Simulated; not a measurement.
# S4Zn2, a composed functional: a self-consistent calculation at fixed positions

Program: an electronic-structure code (development build), plane waves with its own PAW datasets. The cell is a known structure type with other elements put in, at an estimated volume, with no exact symmetry. It was generated, and needn't be a real material.

## Input

Lengths are in Å, energies in eV and positions fractional. Keys for the starting density, mixing and convergence are left out.

```yaml
crystal:
  lattice:
    - [3.53618143, -0.02023395, 0.03475794]
    - [-0.02023395, 3.56766928, -0.00605796]
    - [0.07091379, -0.01235851, 7.37086215]
  atoms:
    - { symbol: S, position: [0.997103, 0.957275, 0.99389] }
    - { symbol: S, position: [0.486517, 0.479561, 0.999145] }
    - { symbol: S, position: [0.474962, 0.976152, 0.639243] }
    - { symbol: S, position: [0.037265, 0.477928, 0.384643] }
    - { symbol: Zn, position: [0.503969, 0.046717, 0.262726] }
    - { symbol: Zn, position: [0.995126, 0.506862, 0.723318] }
kpoints:
  mp_grid: { grid: [5, 5, 3], shift: [0.0, 0.0, 0.0] }
magnetization:
  spin_polarized: false
scf:
  occupations: { method: tetrahedron }
  lower_state_search: "off"
hamiltonian:
  pseudopotentials: { kind: paw }
  xc: { exchange: r2scan, correlation: pbesol }
basis:
  ecutwfc: 500
```

## Result

- Free energy: -10293.6330 eV per cell, -1715.6055 eV per atom (its zero depends on the PAW datasets)
- Valence electrons: 48
- k-points at the start of the run: 38
- Spin: not polarised

Electrons near each atom are the smooth valence density's integral over a sphere (radii in Å: S 1.32, Zn 1.40). The spheres may overlap, only waves up to 11 Å⁻¹ are summed, and the values aren't ionic charges.

| Atom | Electrons |
|---|---|
| S 1 | 5.34 |
| S 2 | 5.34 |
| S 3 | 5.31 |
| S 4 | 5.32 |
| Zn 5 | 11.11 |
| Zn 6 | 11.18 |

Long-wave Fourier components of the smooth valence density, as the integral over the cell of the density times exp(-iG·r), in electrons:

| h k l | d, Å | Re | Im |
|---|---|---|---|
| 0 0 1 | 7.370 | 0.25 | 0.66 |
| 0 0 2 | 3.685 | -11.4 | -1.26 |
| 0 1 0 | 3.567 | -0.49 | -1.79 |
| 1 0 0 | 3.535 | -0.03 | -1.02 |
| 0 1 -1 | 3.215 | 4.60 | 13.1 |
| 1 0 1 | 3.212 | -1.19 | 13.7 |
| 0 1 1 | 3.207 | -2.54 | -12.0 |
| 1 0 -1 | 3.164 | -0.88 | -12.6 |
| 1 0 2 | 2.576 | 1.11 | -0.36 |
| 0 1 -2 | 2.567 | -1.62 | 1.98 |
| 0 1 2 | 2.559 | 0.35 | 2.12 |
| 1 0 -2 | 2.527 | 0.67 | -0.42 |
| 1 -1 0 | 2.526 | -14.7 | -2.54 |
| 1 1 0 | 2.497 | -14.5 | 3.06 |

This state isn't known to be the ground state.
